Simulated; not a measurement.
# DyPb3, r2SCAN: a self-consistent calculation at fixed positions

Program: an electronic-structure code (development build), plane waves with its own PAW datasets. The cell matches entry 1524912 of the Crystallography Open Database, at 0.995 times its volume per atom.

## Input

Lengths are in Å, energies in eV and positions fractional. Keys for the starting density, mixing and convergence are left out.

```yaml
crystal:
  lattice:
    - [4.798255, 0.0, 0.0]
    - [0.0, 4.798255, 0.0]
    - [0.0, 0.0, 4.798255]
  atoms:
    - { symbol: Dy, position: [0.0, 0.0, 0.0] }
    - { symbol: Pb, position: [0.0, 0.5, 0.5] }
    - { symbol: Pb, position: [0.5, 0.0, 0.5] }
    - { symbol: Pb, position: [0.5, 0.5, 0.0] }
kpoints:
  mp_grid: { grid: [4, 4, 4], shift: [0.0, 0.0, 0.0] }
magnetization:
  spin_polarized: false
scf:
  occupations: { method: fermi_dirac }
  lower_state_search: "off"
hamiltonian:
  pseudopotentials: { kind: paw }
  xc: r2scan
basis:
  ecutwfc: 500
```

## Result

- Free energy: -46377.5198 eV per cell, -11594.3799 eV per atom (its zero depends on the PAW datasets)
- Energy extrapolated to zero smearing: -46377.3699 eV per cell
- Valence electrons: 62
- k-points at the start of the run: 10
- Spin: not polarised

Electrons near each atom are the smooth valence density's integral over a sphere (radii in Å: Dy 1.40, Pb 1.40). The spheres may overlap, only waves up to 11 Å⁻¹ are summed, and the values aren't ionic charges.

| Atom | Electrons |
|---|---|
| Dy 1 | 17.83 |
| Pb 2 | 12.08 |
| Pb 3 | 12.08 |
| Pb 4 | 12.08 |

Long-wave Fourier components of the smooth valence density, as its integral over the cell times exp(-iG·r), in electrons:

| h k l | d, Å | Re | Im |
|---|---|---|---|
| 0 0 1 | 4.798 | 5.51 | 0.00 |
| 0 1 0 | 4.798 | 5.51 | 0.00 |
| 1 0 0 | 4.798 | 5.51 | 0.00 |
| 0 1 1 | 3.393 | 5.17 | 0.00 |
| 0 1 -1 | 3.393 | 5.17 | 0.00 |
| 1 0 1 | 3.393 | 5.17 | 0.00 |
| 1 0 -1 | 3.393 | 5.17 | 0.00 |
| 1 1 0 | 3.393 | 5.17 | 0.00 |
| 1 -1 0 | 3.393 | 5.17 | 0.00 |
| 1 1 1 | 2.770 | 32.4 | 0.00 |
| 1 1 -1 | 2.770 | 32.4 | 0.00 |
| 1 -1 1 | 2.770 | 32.4 | 0.00 |
| 1 -1 -1 | 2.770 | 32.4 | 0.00 |
| 0 0 2 | 2.399 | 27.6 | 0.00 |

A later search on this cell and these settings reached a state 58 meV per atom lower, so the state above isn't the ground state.
